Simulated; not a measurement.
# CuHgK2Se4, PBE with spin-orbit coupling: a self-consistent calculation at fixed positions

Program: an electronic-structure code (development build), plane waves with its own PAW datasets. The cell is a known structure type with other elements put in, at an estimated volume. It was generated, and needn't be a real material.

## Input

Lengths are in Å, energies in eV and positions fractional. Keys for the starting density, mixing and convergence are left out.

```yaml
crystal:
  lattice:
    - [-3.941069, 3.941069, 3.394758]
    - [3.941069, -3.941069, 3.394758]
    - [3.941069, 3.941069, -3.394758]
  atoms:
    - { symbol: Cu, position: [0.5, 0.5, 0.0], spin: 1, spin_axis: [-0.06045, 0.55786, -0.82773] }
    - { symbol: Hg, position: [0.0, 0.0, 0.0] }
    - { symbol: K, position: [0.5, 0.0, 0.5] }
    - { symbol: K, position: [0.0, 0.5, 0.5] }
    - { symbol: Se, position: [0.5641, 0.5641, 0.6556] }
    - { symbol: Se, position: [0.4359, 0.0915, 0.0] }
    - { symbol: Se, position: [0.9085, 0.9085, 0.3444] }
    - { symbol: Se, position: [0.0915, 0.4359, 0.0] }
kpoints:
  mp_grid: { grid: [4, 4, 3], shift: [0.0, 0.0, 0.0] }
magnetization:
  noncollinear: true
  spin_orbit: true
scf:
  occupations: { method: fermi_dirac, width: 0.082 }
hamiltonian:
  pseudopotentials: { kind: paw_fr }
  xc: pbe
basis:
  ecutwfc: 420
```

## Result

- Free energy: -45435.2050 eV per cell, -5679.4006 eV per atom (its zero depends on the PAW datasets)
- Energy extrapolated to zero smearing: -45435.1086 eV per cell
- Valence electrons: 121
- k-points at the start of the run: 48
- Spin: spinor wavefunctions, with every site's spin moment under 0.01 μB

Electrons near each atom are the smooth valence density's integral over a sphere (radii in Å: Cu 1.40, Hg 1.40, K 1.40, Se 1.40). The spheres may overlap, only waves up to 11 Å⁻¹ are summed, and the values aren't ionic charges.

| Atom | Electrons |
|---|---|
| Cu 1 | 18.35 |
| Hg 2 | 18.65 |
| K 3 | 7.85 |
| K 4 | 7.85 |
| Se 5 | 14.91 |
| Se 6 | 14.91 |
| Se 7 | 14.91 |
| Se 8 | 14.91 |

Long-wave Fourier components of the smooth valence density, as its integral over the cell times exp(-iG·r), in electrons:

| h k l | d, Å | Re | Im |
|---|---|---|---|
| 0 0 1 | 5.574 | 32.4 | 0.00 |
| 1 -1 0 | 5.574 | 32.4 | 0.00 |
| 0 1 0 | 5.144 | -2.62 | 0.00 |
| 0 1 -1 | 5.144 | -2.62 | 0.00 |
| 1 0 0 | 5.144 | -2.62 | 0.00 |
| 1 0 -1 | 5.144 | -2.62 | 0.00 |
| 1 -1 -1 | 3.941 | 15.1 | 0.00 |
| 1 -1 1 | 3.941 | 15.1 | 0.00 |
| 1 1 -1 | 3.395 | -6.10 | 0.00 |
| 0 1 1 | 3.128 | -0.85 | -32.6 |
| 0 1 -2 | 3.128 | -0.85 | -32.6 |
| 1 0 1 | 3.128 | -0.85 | -32.6 |
| 1 0 -2 | 3.128 | -0.85 | -32.6 |
| 1 -2 0 | 3.128 | -0.85 | -32.6 |

This state isn't known to be the ground state.
